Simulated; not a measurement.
# Y4Ga4S4, a composed functional: a self-consistent calculation at fixed positions

Program: an electronic-structure code (development build), plane waves with its own PAW datasets. The cell is a known structure type with other elements put in, at an estimated volume. It was generated, and needn't be a real material.

## Input

Lengths are in Å, energies in eV and positions fractional. Keys for the starting density, mixing and convergence are left out.

```yaml
crystal:
  lattice:
    - [4.153693, 0.0, 0.0]
    - [-2.076847, 3.597205, 0.0]
    - [0.0, 0.0, 17.09132]
  atoms:
    - { symbol: "Y", position: [0.3333, 0.6667, 0.25] }
    - { symbol: "Y", position: [0.6666, 0.3333, 0.75] }
    - { symbol: Ga, position: [0.3333, 0.6667, 0.75] }
    - { symbol: Ga, position: [0.6666, 0.3333, 0.25] }
    - { symbol: S, position: [0.3333, 0.6667, 0.08523] }
    - { symbol: S, position: [0.6666, 0.3333, 0.58523] }
    - { symbol: S, position: [0.3333, 0.6667, 0.41477] }
    - { symbol: S, position: [0.6667, 0.3334, 0.91477] }
    - { symbol: Ga, position: [0.0, 0.0, 0.25] }
    - { symbol: Ga, position: [0.0, 0.0, 0.75] }
    - { symbol: "Y", position: [0.0, 0.0, 0.0] }
    - { symbol: "Y", position: [0.0, 0.0, 0.5] }
kpoints:
  mp_grid: { grid: [5, 5, 1], shift: [0.0, 0.0, 0.0] }
magnetization:
  spin_polarized: false
scf:
  occupations: { method: fermi_dirac }
  lower_state_search: "off"
hamiltonian:
  pseudopotentials: { kind: paw }
  xc: { exchange: r2scan, correlation: pbe }
total_charge: 1
basis:
  ecutwfc: 500
```

## Result

- Free energy: -34234.1131 eV per cell, -2852.8428 eV per atom (its zero depends on the PAW datasets)
- Energy extrapolated to zero smearing: -34234.0484 eV per cell
- Valence electrons: 119
- k-points at the start of the run: 13
- Spin: not polarised

Electrons near each atom are the smooth valence density's integral over a sphere (radii in Å: Y 1.40, Ga 1.40, S 1.32). The spheres may overlap, only waves up to 11 Å⁻¹ are summed, and the values aren't ionic charges.

| Atom | Electrons |
|---|---|
| Y 1 | 9.67 |
| Y 2 | 9.67 |
| Ga 3 | 12.80 |
| Ga 4 | 12.80 |
| S 5 | 5.37 |
| S 6 | 5.37 |
| S 7 | 5.37 |
| S 8 | 5.37 |
| Ga 9 | 12.79 |
| Ga 10 | 12.79 |
| Y 11 | 8.67 |
| Y 12 | 8.67 |

Long-wave Fourier components of the smooth valence density, as its integral over the cell times exp(-iG·r), in electrons:

| h k l | d, Å | Re | Im |
|---|---|---|---|
| 0 0 2 | 8.546 | -38.8 | 0.00 |
| 0 0 4 | 4.273 | 62.6 | 0.00 |
| 0 1 0 | 3.597 | 8.92 | 0.00 |
| 1 -1 0 | 3.597 | 8.91 | -0.01 |
| 1 0 0 | 3.597 | 8.91 | -0.01 |
| 0 1 1 | 3.520 | -0.29 | 0.00 |
| 0 1 -1 | 3.520 | 0.29 | 0.00 |
| 1 -1 1 | 3.520 | -0.29 | 0.00 |
| 1 -1 -1 | 3.520 | 0.29 | 0.00 |
| 1 0 1 | 3.520 | 0.29 | 0.00 |
| 1 0 -1 | 3.520 | -0.29 | 0.00 |
| 0 1 2 | 3.315 | 4.73 | 0.00 |
| 0 1 -2 | 3.315 | 4.73 | 0.00 |
| 1 -1 2 | 3.315 | 4.74 | 0.00 |

This state isn't known to be the ground state.
